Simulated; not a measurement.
# Si2PGa2, PBE: a self-consistent calculation at fixed positions

Program: an electronic-structure code (development build), plane waves with its own PAW datasets. The cell is a known structure type with other elements put in, then strained and with its atoms displaced. It was generated, and needn't be a real material.

## Input

Lengths are in Å, energies in eV and positions fractional. Keys for the starting density, mixing and convergence are left out.

```yaml
crystal:
  lattice:
    - [2.264107, 3.855399, -0.010084]
    - [-2.182577, 3.808328, -0.025974]
    - [0.017189, -0.022521, 4.636891]
  atoms:
    - { symbol: Si, position: [0.349675, 0.334873, 0.099005] }
    - { symbol: Si, position: [0.703525, 0.648174, 0.887665] }
    - { symbol: P, position: [0.006842, 0.022574, 0.008823] }
    - { symbol: Ga, position: [0.302487, 0.363857, 0.476409] }
    - { symbol: Ga, position: [0.654197, 0.663244, 0.496232] }
kpoints:
  mp_grid: { grid: [5, 5, 4], shift: [0.0, 0.0, 0.0] }
magnetization:
  spin_polarized: false
scf:
  occupations: { method: fermi_dirac }
  lower_state_search: "off"
hamiltonian:
  pseudopotentials: { kind: paw }
  xc: pbe
basis:
  ecutwfc: 420
```

## Result

- Free energy: -9584.2723 eV per cell, -1916.8545 eV per atom (its zero depends on the PAW datasets)
- Energy extrapolated to zero smearing: -9584.2268 eV per cell
- Valence electrons: 39
- k-points at the start of the run: 51
- Spin: not polarised

Electrons near each atom are the smooth valence density's integral over a sphere (radii in Å: Si 1.40, P 1.39, Ga 1.40). The spheres may overlap, only waves up to 11 Å⁻¹ are summed, and the values aren't ionic charges.

| Atom | Electrons |
|---|---|
| Si 1 | 4.34 |
| Si 2 | 4.07 |
| P 3 | 4.44 |
| Ga 4 | 12.75 |
| Ga 5 | 12.67 |

Long-wave Fourier components of the smooth valence density, as its integral over the cell times exp(-iG·r), in electrons:

| h k l | d, Å | Re | Im |
|---|---|---|---|
| 0 0 1 | 4.637 | -14.8 | -1.90 |
| 1 0 0 | 3.881 | -8.02 | -1.09 |
| 1 1 0 | 3.831 | -8.49 | -0.76 |
| 0 1 0 | 3.810 | -11.3 | 0.52 |
| 1 0 1 | 2.979 | 6.65 | 1.62 |
| 1 0 -1 | 2.974 | 11.4 | 0.38 |
| 1 1 -1 | 2.967 | 6.89 | -0.19 |
| 0 1 -1 | 2.960 | 13.3 | -2.13 |
| 1 1 1 | 2.939 | 11.1 | 0.84 |
| 0 1 1 | 2.928 | 9.26 | -0.51 |
| 0 0 2 | 2.318 | 15.6 | 2.52 |
| 2 1 0 | 2.235 | 15.9 | 2.51 |
| 1 -1 0 | 2.223 | 15.6 | 3.21 |
| 1 2 0 | 2.195 | 15.7 | -0.72 |

This state isn't known to be the ground state.
